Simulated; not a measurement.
# H, BLYP: a self-consistent calculation at fixed positions

Program: an electronic-structure code (development build), plane waves with its own PAW datasets. The system is an isolated atom, molecule or cluster in a periodic box.

## Input

Lengths are in Å, energies in eV and positions fractional. Keys for the starting density, mixing and convergence are left out.

```yaml
crystal:
  lattice:
    - [11.374763, 0.0, 0.0]
    - [0.0, 11.284166, 0.0]
    - [0.0, 0.0, 9.726955]
  atoms:
    - { symbol: H, position: [0.690374, 0.332747, 0.663367] }
kpoints:
  mp_grid: { grid: [1, 1, 1], shift: [0.0, 0.0, 0.0] }
magnetization:
  spin_polarized: false
scf:
  occupations: { method: fermi_dirac }
  lower_state_search: "off"
hamiltonian:
  pseudopotentials: { kind: paw }
  xc: blyp
basis:
  ecutwfc: 420
```

## Result

- Free energy: -12.7240 eV per cell, -12.7240 eV per atom (its zero depends on the PAW datasets)
- Energy extrapolated to zero smearing: -12.6547 eV per cell
- Valence electrons: 1
- k-points at the start of the run: 1
- Spin: not polarised

Electrons near each atom are the smooth valence density's integral over a sphere (radii in Å: H 0.66). The spheres may overlap, only waves up to 11 Å⁻¹ are summed, and the values aren't ionic charges.

| Atom | Electrons |
|---|---|
| H 1 | 0.42 |

Long-wave Fourier components of the smooth valence density, as its integral over the cell times exp(-iG·r), in electrons:

| h k l | d, Å | Re | Im |
|---|---|---|---|
| 1 0 0 | 11.375 | -0.35 | 0.88 |
| 0 1 0 | 11.284 | -0.47 | -0.82 |
| 0 0 1 | 9.727 | -0.48 | 0.80 |
| 1 1 0 | 8.011 | 0.89 | -0.13 |
| 1 -1 0 | 8.011 | -0.56 | -0.70 |
| 1 0 1 | 7.393 | -0.54 | -0.71 |
| 1 0 -1 | 7.393 | 0.88 | -0.15 |
| 0 1 1 | 7.367 | 0.89 | 0.02 |
| 0 1 -1 | 7.367 | -0.43 | 0.78 |
| 1 1 1 | 6.184 | -0.33 | 0.78 |
| 1 1 -1 | 6.184 | -0.54 | -0.65 |
| 1 -1 1 | 6.184 | 0.84 | -0.11 |
| 1 -1 -1 | 6.184 | -0.29 | 0.79 |
| 2 0 0 | 5.687 | -0.60 | -0.56 |

This state isn't known to be the ground state.
